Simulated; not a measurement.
# Rb2F6Fe2, r2SCAN +U: a self-consistent calculation at fixed positions

Program: an electronic-structure code (development build), plane waves with its own PAW datasets. The cell is a known structure type with other elements put in, at an estimated volume. It was generated, and needn't be a real material.

## Input

Lengths are in Å, energies in eV and positions fractional. Keys for the starting density, mixing and convergence are left out.

```yaml
crystal:
  lattice:
    - [4.21395259, 0.0, 4.21395259]
    - [0.0, 4.21395259, 0.0]
    - [4.21395259, 0.0, -4.21395259]
  symmetry: { detect: false, time_reversal: true }
  atoms:
    - { symbol: Rb, position: [0.0, 0.0, 0.0] }
    - { symbol: Rb, position: [0.5, 0.0, 0.5] }
    - { symbol: F, position: [0.25, 0.5, 0.25] }
    - { symbol: F, position: [0.75, 0.5, 0.75] }
    - { symbol: F, position: [0.25, 0.5, 0.75] }
    - { symbol: F, position: [0.75, 0.5, 0.25] }
    - { symbol: F, position: [0.0, 0.0, 0.5] }
    - { symbol: F, position: [0.5, 0.0, 0.0] }
    - { symbol: Fe, position: [0.0, 0.5, 0.5], spin: 4.0 }
    - { symbol: Fe, position: [0.5, 0.5, 0.0], spin: 4.0 }
kpoints:
  mp_grid: { grid: [3, 4, 3], shift: [0.5, 0.0, 0.5] }
magnetization:
  spin_polarized: true
scf:
  occupations: { method: fermi_dirac }
  lower_state_search: standard
hamiltonian:
  pseudopotentials: { kind: paw }
  xc: r2scan
  hubbard:
    projectors: all-electron-ortho-atomic
    sites: [{ species: Fe, l: d, u_eff: 5.79 }]
basis:
  ecutwfc: 500
```

## Result

- Free energy: -20394.3652 eV per cell, -2039.4365 eV per atom (its zero depends on the PAW datasets)
- Energy extrapolated to zero smearing: -20394.3652 eV per cell
- Valence electrons: 92
- k-points at the start of the run: 19
- Spin: collinear
- Total spin moment of the cell: about 0.0 μB

Electrons near each atom are the smooth valence density's integral over a sphere (radii in Å: Rb 1.40, F 0.96, Fe 1.40). The spheres may overlap, only waves up to 11 Å⁻¹ are summed, and the values aren't ionic charges. The spin moments are the program's own, from other spheres that don't overlap.

| Atom | Electrons | Spin moment, μB |
|---|---|---|
| Rb 1 | 7.48 | 0.00 |
| Rb 2 | 7.48 | 0.00 |
| F 3 | 6.75 | 0.01 |
| F 4 | 6.75 | 0.01 |
| F 5 | 6.75 | -0.01 |
| F 6 | 6.75 | -0.01 |
| F 7 | 6.75 | 0.03 |
| F 8 | 6.75 | -0.03 |
| Fe 9 | 15.15 | 3.55 |
| Fe 10 | 15.15 | -3.55 |

Long-wave Fourier components of the smooth valence density, as its integral over the cell times exp(-iG·r), in electrons:

| h k l | d, Å | Re | Im |
|---|---|---|---|
| 0 1 0 | 4.214 | -26.8 | 0.00 |
| 1 0 1 | 4.214 | -26.9 | 0.00 |
| 1 0 -1 | 4.214 | -26.9 | 0.00 |
| 0 1 1 | 3.441 | 0.08 | 0.00 |
| 0 1 -1 | 3.441 | -0.08 | 0.00 |
| 0 0 2 | 2.980 | 19.7 | 0.00 |
| 1 1 1 | 2.980 | 19.6 | 0.00 |
| 1 1 -1 | 2.980 | 19.6 | 0.00 |
| 1 -1 1 | 2.980 | 19.7 | 0.00 |
| 1 -1 -1 | 2.980 | 19.7 | 0.00 |
| 2 0 0 | 2.980 | 19.7 | 0.00 |
| 1 0 2 | 2.665 | -0.11 | 0.00 |
| 1 0 -2 | 2.665 | 0.11 | 0.00 |
| 2 0 1 | 2.665 | 0.11 | 0.00 |

This state isn't known to be the ground state.
